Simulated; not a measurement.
# Sr3Sb4Li4, PBE: a self-consistent calculation at fixed positions

Program: an electronic-structure code (development build), plane waves with its own PAW datasets. The cell is strained, with displaced atoms. It was generated, and needn't be a real material.

## Input

Lengths are in Å, energies in eV and positions fractional. Keys for the starting density, mixing and convergence are left out.

```yaml
crystal:
  lattice:
    - [-0.014999, 4.95562, -0.022592]
    - [-0.195258, -0.034721, 7.668567]
    - [8.333056, 2.470828, -4.051771]
  atoms:
    - { symbol: Sr, position: [0.507669, 0.986175, 0.991118] }
    - { symbol: Sb, position: [0.028799, 0.319642, 0.998681] }
    - { symbol: Sb, position: [0.011976, 0.710262, 0.998147] }
    - { symbol: Sb, position: [0.268098, 0.192718, 0.42196] }
    - { symbol: Sb, position: [0.759731, 0.814944, 0.588387] }
    - { symbol: Sr, position: [0.402235, 0.624874, 0.248077] }
    - { symbol: Sr, position: [0.684618, 0.351349, 0.756316] }
    - { symbol: Li, position: [0.847087, 0.341085, 0.370427] }
    - { symbol: Li, position: [0.117364, 0.007656, 0.627075] }
    - { symbol: Li, position: [0.845422, 0.975607, 0.369503] }
    - { symbol: Li, position: [0.17297, 0.642725, 0.643769] }
kpoints:
  mp_grid: { grid: [4, 3, 3], shift: [0.5, 0.0, 0.0] }
magnetization:
  spin_polarized: false
scf:
  occupations: { method: gaussian, width: 0.0177 }
  lower_state_search: "off"
hamiltonian:
  pseudopotentials: { kind: paw }
  xc: pbe
basis:
  ecutwfc: 420
```

## Result

- Free energy: -37397.7583 eV per cell, -3399.7962 eV per atom (its zero depends on the PAW datasets)
- Energy extrapolated to zero smearing: -37397.7583 eV per cell
- Valence electrons: 102
- k-points at the start of the run: 18
- Spin: not polarised

Electrons near each atom are the smooth valence density's integral over a sphere (radii in Å: Sr 1.40, Sb 1.40, Li 1.40). The spheres may overlap, only waves up to 11 Å⁻¹ are summed, and the values aren't ionic charges.

| Atom | Electrons |
|---|---|
| Sr 1 | 8.01 |
| Sb 2 | 13.13 |
| Sb 3 | 13.15 |
| Sb 4 | 13.17 |
| Sb 5 | 13.22 |
| Sr 6 | 7.98 |
| Sr 7 | 8.01 |
| Li 8 | 2.56 |
| Li 9 | 2.92 |
| Li 10 | 2.68 |
| Li 11 | 2.56 |

Long-wave Fourier components of the smooth valence density, as its integral over the cell times exp(-iG·r), in electrons:

| h k l | d, Å | Re | Im |
|---|---|---|---|
| 0 0 1 | 8.235 | 5.39 | 1.68 |
| 0 1 -1 | 7.084 | -8.57 | 0.43 |
| 0 1 0 | 6.816 | 0.77 | 0.64 |
| 1 0 0 | 4.754 | 13.1 | -0.09 |
| 1 0 1 | 4.737 | -3.35 | 1.51 |
| 0 1 -2 | 4.573 | -10.4 | 0.55 |
| 0 1 1 | 4.359 | -13.6 | 3.00 |
| 1 -1 1 | 4.179 | -21.0 | -2.01 |
| 1 1 0 | 4.143 | -19.1 | 1.95 |
| 0 0 2 | 4.117 | 26.2 | 0.77 |
| 0 2 -1 | 3.830 | 16.1 | 4.95 |
| 1 -1 2 | 3.760 | 5.47 | -3.38 |
| 1 1 -1 | 3.751 | 4.87 | -0.33 |
| 1 -1 0 | 3.693 | 4.59 | 1.09 |

This state isn't known to be the ground state.
